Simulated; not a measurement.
# Tl, r2SCAN: a self-consistent calculation at fixed positions

Program: an electronic-structure code (development build), plane waves with its own PAW datasets. The system is an isolated atom, molecule or cluster in a periodic box.

## Input

Lengths are in Å, energies in eV and positions fractional. Keys for the starting density, mixing and convergence are left out.

```yaml
crystal:
  lattice:
    - [11.447949, 0.0, 0.0]
    - [0.0, 9.31915, 0.0]
    - [0.0, 0.0, 8.932969]
  atoms:
    - { symbol: Tl, position: [0.430977, 0.207357, 0.914656] }
kpoints:
  mp_grid: { grid: [1, 1, 1], shift: [0.0, 0.0, 0.0] }
magnetization:
  spin_polarized: false
scf:
  occupations: { method: fermi_dirac }
  lower_state_search: "off"
hamiltonian:
  pseudopotentials: { kind: paw }
  xc: r2scan
basis:
  ecutwfc: 500
```

## Result

- Free energy: -11456.2480 eV per cell, -11456.2480 eV per atom (its zero depends on the PAW datasets)
- Energy extrapolated to zero smearing: -11456.1280 eV per cell
- Valence electrons: 13
- k-points at the start of the run: 1
- Spin: not polarised

Electrons near each atom are the smooth valence density's integral over a sphere (radii in Å: Tl 1.40). The spheres may overlap, only waves up to 11 Å⁻¹ are summed, and the values aren't ionic charges.

| Atom | Electrons |
|---|---|
| Tl 1 | 11.14 |

Long-wave Fourier components of the smooth valence density, as its integral over the cell times exp(-iG·r), in electrons:

| h k l | d, Å | Re | Im |
|---|---|---|---|
| 1 0 0 | 11.448 | -11.1 | -5.13 |
| 0 1 0 | 9.319 | 3.18 | -11.6 |
| 0 0 1 | 8.933 | 10.3 | 6.11 |
| 1 1 0 | 7.227 | -7.33 | 8.68 |
| 1 -1 0 | 7.227 | 1.88 | -11.2 |
| 1 0 1 | 7.043 | -6.39 | -9.33 |
| 1 0 -1 | 7.043 | -11.2 | 1.16 |
| 0 1 1 | 6.449 | 8.01 | -7.72 |
| 0 1 -1 | 6.449 | -2.95 | -10.7 |
| 2 0 0 | 5.724 | 6.72 | 7.92 |
| 1 1 1 | 5.619 | -9.98 | 3.45 |
| 1 1 -1 | 5.619 | -1.74 | 10.4 |
| 1 -1 1 | 5.619 | 6.82 | -8.06 |
| 1 -1 -1 | 5.619 | -3.82 | -9.84 |

This state isn't known to be the ground state.
